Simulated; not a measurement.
# Ru4Zr4, r2SCAN: a self-consistent calculation at fixed positions

Program: an electronic-structure code (development build), plane waves with its own PAW datasets. The cell is disordered. It was generated, and needn't be a real material.

## Input

Lengths are in Å, energies in eV and positions fractional. Keys for the starting density, mixing and convergence are left out.

```yaml
crystal:
  lattice:
    - [5.211302, 0.084824, -1.303956]
    - [1.465167, 5.434401, -0.075988]
    - [0.588722, -0.361449, 5.145573]
  atoms:
    - { symbol: Ru, position: [0.411047, 0.632427, 0.421894] }
    - { symbol: Ru, position: [0.151517, 0.183024, 0.428649] }
    - { symbol: Ru, position: [0.260285, 0.515688, 0.94306] }
    - { symbol: Ru, position: [0.835342, 0.482012, 0.706731] }
    - { symbol: Zr, position: [0.332853, 0.958515, 0.88408] }
    - { symbol: Zr, position: [0.904988, 0.667804, 0.268962] }
    - { symbol: Zr, position: [0.664424, 0.082298, 0.56314] }
    - { symbol: Zr, position: [0.735227, 0.232371, 0.081688] }
kpoints:
  mp_grid: { grid: [4, 4, 4], shift: [0.0, 0.0, 0.5] }
magnetization:
  spin_polarized: false
scf:
  occupations: { method: fermi_dirac }
  lower_state_search: "off"
hamiltonian:
  pseudopotentials: { kind: paw }
  xc: r2scan
basis:
  ecutwfc: 500
```

## Result

- Free energy: -40341.3595 eV per cell, -5042.6699 eV per atom (its zero depends on the PAW datasets)
- Energy extrapolated to zero smearing: -40341.2161 eV per cell
- Valence electrons: 112
- k-points at the start of the run: 32
- Spin: not polarised

Electrons near each atom are the smooth valence density's integral over a sphere (radii in Å: Ru 1.40, Zr 1.40). The spheres may overlap, only waves up to 11 Å⁻¹ are summed, and the values aren't ionic charges.

| Atom | Electrons |
|---|---|
| Ru 1 | 15.15 |
| Ru 2 | 15.27 |
| Ru 3 | 15.26 |
| Ru 4 | 15.41 |
| Zr 5 | 10.04 |
| Zr 6 | 10.24 |
| Zr 7 | 10.32 |
| Zr 8 | 10.38 |

Long-wave Fourier components of the smooth valence density, as the integral over the cell of the density times exp(-iG·r), in electrons:

| h k l | d, Å | Re | Im |
|---|---|---|---|
| 0 1 0 | 5.418 | -17.0 | -5.99 |
| 0 0 1 | 5.146 | -9.64 | 1.47 |
| 1 0 0 | 5.133 | -0.18 | -5.60 |
| 1 1 0 | 4.351 | 1.02 | -7.51 |
| 1 0 -1 | 3.880 | 2.56 | -1.69 |
| 0 1 -1 | 3.761 | -7.86 | 3.93 |
| 0 1 1 | 3.701 | -1.32 | -1.89 |
| 1 1 -1 | 3.532 | -1.82 | 18.2 |
| 1 0 1 | 3.430 | -3.20 | -6.14 |
| 1 -1 0 | 3.311 | -11.0 | 6.74 |
| 1 1 1 | 3.146 | 8.84 | 8.37 |
| 1 -1 -1 | 2.876 | -17.0 | 8.69 |
| 1 2 0 | 2.713 | -7.85 | -2.11 |
| 0 2 0 | 2.709 | 9.80 | -22.5 |

This state isn't known to be the ground state.
